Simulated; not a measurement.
# Mn2Cr2F10, r2SCAN: a self-consistent calculation at fixed positions

Program: an electronic-structure code (development build), plane waves with its own PAW datasets. The cell is a slab in vacuum. It was generated, and needn't be a real material.

## Input

Lengths are in Å, energies in eV and positions fractional. Keys for the starting density, mixing and convergence are left out.

```yaml
crystal:
  lattice:
    - [5.348255, 0.0, 0.0]
    - [2.605915, -6.937862, 0.0]
    - [0.0, 0.0, 21.58470433]
  atoms:
    - { symbol: Mn, position: [0.627717, 0.849498, 0.50234913] }
    - { symbol: Mn, position: [0.576648, 0.357243, 0.51570633] }
    - { symbol: Cr, position: [0.00435, 0.006449, 0.3955864] }
    - { symbol: Cr, position: [0.007659, 0.505965, 0.39379738] }
    - { symbol: F, position: [0.946756, 0.778642, 0.4136553] }
    - { symbol: F, position: [0.269897, 0.436152, 0.60620262] }
    - { symbol: F, position: [0.789977, 0.101957, 0.46489348] }
    - { symbol: F, position: [0.753883, 0.531315, 0.45869949] }
    - { symbol: F, position: [0.435056, 0.105501, 0.55122039] }
    - { symbol: F, position: [0.463423, 0.682728, 0.56069517] }
    - { symbol: F, position: [0.886007, 0.29003, 0.57731104] }
    - { symbol: F, position: [0.271656, 0.435184, 0.45745199] }
    - { symbol: F, position: [0.319421, 0.927647, 0.4417927] }
    - { symbol: F, position: [0.943476, 0.779041, 0.56063272] }
kpoints:
  mp_grid: { grid: [4, 3, 1], shift: [0.0, 0.5, 0.0] }
magnetization:
  spin_polarized: false
scf:
  occupations: { method: fermi_dirac }
  lower_state_search: "off"
hamiltonian:
  pseudopotentials: { kind: paw }
  xc: r2scan
efield:
  axis: 3
  dipole_correction: true
  amplitude: 0.067
basis:
  ecutwfc: 500
```

## Result

- Free energy: -22652.5829 eV per cell, -1618.0416 eV per atom (its zero depends on the PAW datasets)
- Energy extrapolated to zero smearing: -22652.0460 eV per cell
- Valence electrons: 128
- k-points at the start of the run: 7
- Spin: not polarised

Electrons near each atom are the smooth valence density's integral over a sphere (radii in Å: Mn 1.40, Cr 1.40, F 0.96). The spheres may overlap, only waves up to 11 Å⁻¹ are summed, and the values aren't ionic charges.

| Atom | Electrons |
|---|---|
| Mn 1 | 13.97 |
| Mn 2 | 13.87 |
| Cr 3 | 13.68 |
| Cr 4 | 13.34 |
| F 5 | 6.77 |
| F 6 | 6.41 |
| F 7 | 6.73 |
| F 8 | 6.71 |
| F 9 | 6.57 |
| F 10 | 6.54 |
| F 11 | 6.51 |
| F 12 | 6.72 |
| F 13 | 6.73 |
| F 14 | 6.52 |

Long-wave Fourier components of the smooth valence density, as its integral over the cell times exp(-iG·r), in electrons:

| h k l | d, Å | Re | Im |
|---|---|---|---|
| 0 0 1 | 21.585 | -115 | -11.3 |
| 0 0 2 | 10.792 | 82.3 | 16.8 |
| 0 0 3 | 7.195 | -41.3 | -14.2 |
| 0 1 0 | 6.938 | -4.74 | 3.90 |
| 0 1 1 | 6.605 | 8.63 | -8.39 |
| 0 1 -1 | 6.605 | -1.62 | 1.08 |
| 0 1 2 | 5.836 | -8.85 | 10.2 |
| 0 1 -2 | 5.836 | 7.93 | -4.63 |
| 0 0 4 | 5.396 | 5.59 | 5.51 |
| 1 0 0 | 5.007 | 5.78 | 12.6 |
| 0 1 3 | 4.994 | 5.74 | -8.10 |
| 0 1 -3 | 4.994 | -11.3 | 5.82 |
| 1 1 0 | 4.974 | -2.24 | 10.5 |
| 1 0 1 | 4.877 | 1.53 | -31.5 |

This state isn't known to be the ground state.
